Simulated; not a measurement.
# S2Au2Br6, r2SCAN: a self-consistent calculation at fixed positions

Program: an electronic-structure code (development build), plane waves with its own PAW datasets. The cell is a known structure type with other elements put in, at an estimated volume. It was generated, and needn't be a real material.

## Input

Lengths are in Å, energies in eV and positions fractional. Keys for the starting density, mixing and convergence are left out.

```yaml
crystal:
  lattice:
    - [0.0, 5.180621, 5.180621]
    - [5.180621, 0.0, 5.180621]
    - [5.180621, 5.180621, 0.0]
  atoms:
    - { symbol: S, position: [0.25, 0.25, 0.25] }
    - { symbol: S, position: [0.75, 0.75, 0.75] }
    - { symbol: Au, position: [0.5, 0.5, 0.5] }
    - { symbol: Au, position: [0.0, 0.0, 0.0] }
    - { symbol: Br, position: [0.76, 0.24, 0.24] }
    - { symbol: Br, position: [0.24, 0.76, 0.24] }
    - { symbol: Br, position: [0.24, 0.76, 0.76] }
    - { symbol: Br, position: [0.76, 0.24, 0.76] }
    - { symbol: Br, position: [0.24, 0.24, 0.76] }
    - { symbol: Br, position: [0.76, 0.76, 0.24] }
kpoints:
  mp_grid: { grid: [3, 3, 3], shift: [0.0, 0.0, 0.0] }
magnetization:
  spin_polarized: false
scf:
  occupations: { method: fermi_dirac, width: 0.011 }
  lower_state_search: "off"
hamiltonian:
  pseudopotentials: { kind: paw }
  xc: r2scan
basis:
  ecutwfc: 500
```

## Result

- Free energy: -44889.1383 eV per cell, -4488.9138 eV per atom (its zero depends on the PAW datasets)
- Energy extrapolated to zero smearing: -44889.1311 eV per cell
- Valence electrons: 92
- k-points at the start of the run: 4
- Spin: not polarised

Electrons near each atom are the smooth valence density's integral over a sphere (radii in Å: S 1.32, Au 1.40, Br 1.40). The spheres may overlap, only waves up to 11 Å⁻¹ are summed, and the values aren't ionic charges.

| Atom | Electrons |
|---|---|
| S 1 | 4.68 |
| S 2 | 4.68 |
| Au 3 | 17.69 |
| Au 4 | 18.03 |
| Br 5 | 6.05 |
| Br 6 | 6.05 |
| Br 7 | 6.05 |
| Br 8 | 6.05 |
| Br 9 | 6.05 |
| Br 10 | 6.05 |

Long-wave Fourier components of the smooth valence density, as its integral over the cell times exp(-iG·r), in electrons:

| h k l | d, Å | Re | Im |
|---|---|---|---|
| 0 1 0 | 5.982 | 2.04 | 0.00 |
| 1 0 0 | 5.982 | 2.04 | 0.00 |
| 1 1 1 | 5.982 | 2.04 | 0.00 |
| 0 0 1 | 5.982 | 2.04 | 0.00 |
| 0 1 1 | 5.181 | 32.9 | 0.00 |
| 1 0 1 | 5.181 | 32.9 | 0.00 |
| 1 1 0 | 5.181 | 32.9 | 0.00 |
| 1 -1 0 | 3.663 | 25.9 | 0.00 |
| 1 2 1 | 3.663 | 25.9 | 0.00 |
| 2 1 1 | 3.663 | 25.9 | 0.00 |
| 0 1 -1 | 3.663 | 25.9 | 0.00 |
| 1 0 -1 | 3.663 | 25.9 | 0.00 |
| 1 1 2 | 3.663 | 25.9 | 0.00 |
| 0 2 1 | 3.124 | -0.45 | 0.00 |

This state isn't known to be the ground state.
